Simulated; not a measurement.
# HoPb, PBE: a self-consistent calculation at fixed positions

Program: an electronic-structure code (development build), plane waves with its own PAW datasets. The cell is a known structure type with other elements put in, then strained and with its atoms displaced. It was generated, and needn't be a real material.

## Input

Lengths are in Å, energies in eV and positions fractional. Keys for the starting density, mixing and convergence are left out.

```yaml
crystal:
  lattice:
    - [4.287435, -0.04037, 0.016683]
    - [-0.04037, 4.476385, -0.057991]
    - [0.020716, -0.072014, 5.467688]
  atoms:
    - { symbol: Ho, position: [0.545124, 0.50582, 0.478815] }
    - { symbol: Pb, position: [0.972012, 0.017742, 0.005146] }
kpoints:
  mp_grid: { grid: [4, 4, 4], shift: [0.5, 0.0, 0.0] }
magnetization:
  spin_polarized: true
scf:
  occupations: { method: fermi_dirac }
hamiltonian:
  pseudopotentials: { kind: paw }
  xc: pbe
basis:
  ecutwfc: 420
```

## Result

- Free energy: -23225.3491 eV per cell, -11612.6746 eV per atom (its zero depends on the PAW datasets)
- Energy extrapolated to zero smearing: -23225.2792 eV per cell
- Valence electrons: 35
- k-points at the start of the run: 32
- Spin: collinear
- Total spin moment of the cell: about 3.3 μB

Electrons near each atom are the smooth valence density's integral over a sphere (radii in Å: Ho 1.40, Pb 1.40). The spheres may overlap, only waves up to 11 Å⁻¹ are summed, and the values aren't ionic charges. The spin moments are the program's own, from other spheres that don't overlap.

| Atom | Electrons | Spin moment, μB |
|---|---|---|
| Ho 1 | 18.69 | 3.29 |
| Pb 2 | 11.88 | 0.00 |

Long-wave Fourier components of the smooth valence density, as its integral over the cell times exp(-iG·r), in electrons:

| h k l | d, Å | Re | Im |
|---|---|---|---|
| 0 0 1 | 5.466 | -6.23 | -2.73 |
| 0 1 0 | 4.475 | -6.34 | -0.54 |
| 1 0 0 | 4.287 | -5.68 | 6.33 |
| 0 1 -1 | 3.507 | 23.2 | -3.18 |
| 0 1 1 | 3.419 | 22.8 | 0.22 |
| 1 0 1 | 3.385 | 22.6 | -1.00 |
| 1 0 -1 | 3.361 | 21.3 | -4.17 |
| 1 -1 0 | 3.124 | 20.9 | -1.21 |
| 1 1 0 | 3.068 | 20.7 | -3.84 |
| 1 -1 1 | 2.740 | -6.25 | 3.16 |
| 0 0 2 | 2.733 | 18.9 | 2.95 |
| 1 1 -1 | 2.690 | -4.86 | 6.15 |
| 1 -1 -1 | 2.685 | -5.54 | 6.71 |
| 1 1 1 | 2.661 | -5.87 | 2.55 |

This state isn't known to be the ground state. An open f shell has many self-consistent states, and a run often ends in a higher one.
